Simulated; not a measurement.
# B3N6NaSr4, r2SCAN: a self-consistent calculation at fixed positions

Program: an electronic-structure code (development build), plane waves with its own PAW datasets. The cell is a known structure type with other elements put in, at an estimated volume, with no exact symmetry. It was generated, and needn't be a real material.

## Input

Lengths are in Å, energies in eV and positions fractional. Keys for the starting density, mixing and convergence are left out.

```yaml
crystal:
  lattice:
    - [-3.83963137, 3.74603034, 3.72570974]
    - [3.80659754, -3.74729307, 3.69393963]
    - [3.74623214, 3.65389384, -3.72697347]
  atoms:
    - { symbol: B, position: [0.000694, 0.493469, 0.500969] }
    - { symbol: B, position: [0.498344, 0.999969, 0.495543] }
    - { symbol: B, position: [0.509462, 0.500561, 0.996302] }
    - { symbol: "N", position: [0.009196, 0.326714, 0.330248] }
    - { symbol: "N", position: [0.323739, 0.997459, 0.325506] }
    - { symbol: "N", position: [0.009093, 0.680837, 0.680556] }
    - { symbol: "N", position: [0.679983, 0.004931, 0.686099] }
    - { symbol: "N", position: [0.325157, 0.318117, 0.994945] }
    - { symbol: "N", position: [0.673834, 0.675761, 0.992416] }
    - { symbol: Na, position: [0.001841, 0.999072, 0.001567] }
    - { symbol: Sr, position: [0.499111, 0.497691, 0.49974] }
    - { symbol: Sr, position: [0.508504, 0.997776, 0.000902] }
    - { symbol: Sr, position: [0.99815, 0.002753, 0.489796] }
    - { symbol: Sr, position: [0.005298, 0.50391, 0.996349] }
kpoints:
  mp_grid: { grid: [4, 4, 4], shift: [0.0, 0.5, 0.0] }
magnetization:
  spin_polarized: false
scf:
  occupations: { method: fermi_dirac }
  lower_state_search: "off"
hamiltonian:
  pseudopotentials: { kind: paw }
  xc: r2scan
basis:
  ecutwfc: 500
```

## Result

- Free energy: -18504.7513 eV per cell, -1321.7679 eV per atom (its zero depends on the PAW datasets)
- Energy extrapolated to zero smearing: -18504.7513 eV per cell
- Valence electrons: 88
- k-points at the start of the run: 32
- Spin: not polarised

Electrons near each atom are the smooth valence density's integral over a sphere (radii in Å: B 1.15, N 1.02, Na 1.40, Sr 1.40). The spheres may overlap, only waves up to 11 Å⁻¹ are summed, and the values aren't ionic charges.

| Atom | Electrons |
|---|---|
| B 1 | 4.51 |
| B 2 | 4.67 |
| B 3 | 4.64 |
| N 4 | 5.18 |
| N 5 | 5.23 |
| N 6 | 5.11 |
| N 7 | 5.10 |
| N 8 | 5.10 |
| N 9 | 5.23 |
| Na 10 | 8.57 |
| Sr 11 | 8.08 |
| Sr 12 | 8.08 |
| Sr 13 | 8.08 |
| Sr 14 | 8.07 |

Long-wave Fourier components of the smooth valence density, as its integral over the cell times exp(-iG·r), in electrons:

| h k l | d, Å | Re | Im |
|---|---|---|---|
| 1 -1 0 | 5.352 | 6.77 | 0.53 |
| 1 0 -1 | 5.316 | 6.73 | 0.95 |
| 0 1 0 | 5.269 | 6.99 | -0.04 |
| 0 1 -1 | 5.240 | 7.05 | 1.56 |
| 1 0 0 | 5.237 | 6.78 | -0.31 |
| 0 0 1 | 5.220 | 6.96 | 0.27 |
| 1 -1 -1 | 3.775 | 0.55 | 0.34 |
| 1 1 -1 | 3.710 | 0.54 | 0.74 |
| 1 -1 1 | 3.699 | 0.53 | -0.59 |
| 2 -1 -1 | 3.098 | -6.04 | 0.20 |
| 1 -2 0 | 3.080 | -5.61 | 0.68 |
| 2 -1 0 | 3.061 | -5.77 | 0.35 |
| 2 0 -1 | 3.057 | -5.52 | -0.67 |
| 1 -2 1 | 3.053 | -4.94 | 0.22 |

This state isn't known to be the ground state.
